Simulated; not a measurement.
# S2O8Co2, PBE: a self-consistent calculation at fixed positions

Program: an electronic-structure code (development build), plane waves with its own PAW datasets. The cell is strained, with displaced atoms. It was generated, and needn't be a real material.

## Input

Lengths are in Å, energies in eV and positions fractional. Keys for the starting density, mixing and convergence are left out.

```yaml
crystal:
  lattice:
    - [8.701364, 0.024533, 0.016915]
    - [0.018959, 6.788872, -0.01636]
    - [-0.522186, -0.013024, 4.696586]
  atoms:
    - { symbol: S, position: [0.340207, 0.245047, 0.978473] }
    - { symbol: S, position: [0.684489, 0.756011, 0.024725] }
    - { symbol: O, position: [0.373686, 0.252602, 0.711767] }
    - { symbol: O, position: [0.615671, 0.750338, 0.281116] }
    - { symbol: Co, position: [0.985252, 0.004339, 0.989006] }
    - { symbol: Co, position: [0.002036, 0.496023, 0.00773] }
    - { symbol: O, position: [0.151242, 0.259494, 0.921208] }
    - { symbol: O, position: [0.85591, 0.757592, 0.070516] }
    - { symbol: O, position: [0.376475, 0.060901, 0.103783] }
    - { symbol: O, position: [0.619773, 0.565214, 0.871945] }
    - { symbol: O, position: [0.623454, 0.915423, 0.864661] }
    - { symbol: O, position: [0.377544, 0.422137, 0.099365] }
kpoints:
  mp_grid: { grid: [2, 3, 4], shift: [0.0, 0.5, 0.0] }
magnetization:
  spin_polarized: false
scf:
  occupations: { method: fermi_dirac }
  lower_state_search: "off"
hamiltonian:
  pseudopotentials: { kind: paw }
  xc: pbe
basis:
  ecutwfc: 420
```

## Result

- Free energy: -16576.2750 eV per cell, -1381.3563 eV per atom (its zero depends on the PAW datasets)
- Energy extrapolated to zero smearing: -16575.7844 eV per cell
- Valence electrons: 94
- k-points at the start of the run: 14
- Spin: not polarised

Electrons near each atom are the smooth valence density's integral over a sphere (radii in Å: S 1.32, O 0.95, Co 1.39). The spheres may overlap, only waves up to 11 Å⁻¹ are summed, and the values aren't ionic charges.

| Atom | Electrons |
|---|---|
| S 1 | 11.46 |
| S 2 | 10.61 |
| O 3 | 6.09 |
| O 4 | 5.92 |
| Co 5 | 15.82 |
| Co 6 | 15.82 |
| O 7 | 5.70 |
| O 8 | 5.92 |
| O 9 | 5.94 |
| O 10 | 5.67 |
| O 11 | 5.96 |
| O 12 | 6.03 |

Long-wave Fourier components of the smooth valence density, as the integral over the cell of the density times exp(-iG·r), in electrons:

| h k l | d, Å | Re | Im |
|---|---|---|---|
| 1 0 0 | 8.650 | 8.68 | 1.09 |
| 0 1 0 | 6.789 | 0.12 | -0.52 |
| 1 1 0 | 5.354 | -30.6 | 1.24 |
| 1 -1 0 | 5.327 | 30.4 | 2.44 |
| 0 0 1 | 4.698 | 59.7 | 1.96 |
| 1 0 -1 | 4.330 | 19.5 | 1.07 |
| 2 0 0 | 4.325 | 22.7 | 3.08 |
| 1 0 1 | 3.952 | 22.9 | 0.08 |
| 0 1 -1 | 3.872 | -9.51 | -1.76 |
| 0 1 1 | 3.854 | 9.42 | 0.25 |
| 1 1 -1 | 3.662 | -14.1 | 0.79 |
| 2 1 0 | 3.656 | 13.3 | 3.38 |
| 2 -1 0 | 3.639 | -14.4 | 4.04 |
| 1 -1 -1 | 3.639 | 14.8 | -1.09 |

This state isn't known to be the ground state. Spin polarisation was switched off, and a magnetic state may lie much lower.
